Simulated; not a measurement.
# NdKS2, PBE: a self-consistent calculation at fixed positions

Program: an electronic-structure code (development build), plane waves with its own PAW datasets. The cell is a known structure type with other elements put in, then strained and with its atoms displaced. It was generated, and needn't be a real material.

## Input

Lengths are in Å, energies in eV and positions fractional. Keys for the starting density, mixing and convergence are left out.

```yaml
crystal:
  lattice:
    - [3.996798, 0.039741, -0.063395]
    - [-1.963982, 3.406326, 0.035316]
    - [-0.137935, -2.27655, 7.247132]
  atoms:
    - { symbol: Nd, position: [0.489681, 0.972651, 0.499245] }
    - { symbol: K, position: [0.005298, 0.008886, 0.995234] }
    - { symbol: S, position: [0.231921, 0.453327, 0.702373] }
    - { symbol: S, position: [0.786086, 0.543036, 0.296239] }
kpoints:
  mp_grid: { grid: [5, 6, 3], shift: [0.0, 0.0, 0.5] }
magnetization:
  spin_polarized: true
scf:
  occupations: { method: fermi_dirac }
hamiltonian:
  pseudopotentials: { kind: paw }
  xc: pbe
basis:
  ecutwfc: 420
```

## Result

- Free energy: -10679.9150 eV per cell, -2669.9788 eV per atom (its zero depends on the PAW datasets)
- Energy extrapolated to zero smearing: -10679.8881 eV per cell
- Valence electrons: 35
- k-points at the start of the run: 46
- Spin: collinear
- Total spin moment of the cell: about 3.0 μB

Electrons near each atom are the smooth valence density's integral over a sphere (radii in Å: Nd 1.40, K 1.40, S 1.32). The spheres may overlap, only waves up to 11 Å⁻¹ are summed, and the values aren't ionic charges. The spin moments are the program's own, from other spheres that don't overlap.

| Atom | Electrons | Spin moment, μB |
|---|---|---|
| Nd 1 | 11.64 | 2.98 |
| K 2 | 7.88 | 0.00 |
| S 3 | 5.46 | -0.05 |
| S 4 | 5.45 | -0.05 |

Long-wave Fourier components of the smooth valence density, as its integral over the cell times exp(-iG·r), in electrons:

| h k l | d, Å | Re | Im |
|---|---|---|---|
| 0 0 1 | 7.247 | -7.19 | 0.16 |
| 0 0 2 | 3.623 | 7.98 | 0.37 |
| 1 0 0 | 3.424 | -0.80 | -0.76 |
| 1 -1 0 | 3.394 | -1.14 | 0.89 |
| 0 1 -1 | 3.383 | -1.74 | -1.74 |
| 1 0 -1 | 3.341 | 6.59 | 0.50 |
| 0 1 0 | 3.270 | 6.64 | 0.89 |
| 1 -1 1 | 3.237 | 6.56 | -0.07 |
| 1 -1 -1 | 2.933 | 16.1 | -1.10 |
| 1 0 1 | 2.897 | 15.7 | 0.17 |
| 0 1 -2 | 2.895 | 15.9 | 0.46 |
| 1 0 -2 | 2.753 | 0.65 | -0.89 |
| 0 1 1 | 2.694 | 1.33 | -1.10 |
| 1 -1 2 | 2.652 | 0.87 | 0.80 |

This state isn't known to be the ground state. An open f shell has many self-consistent states, and a run often ends in a higher one.
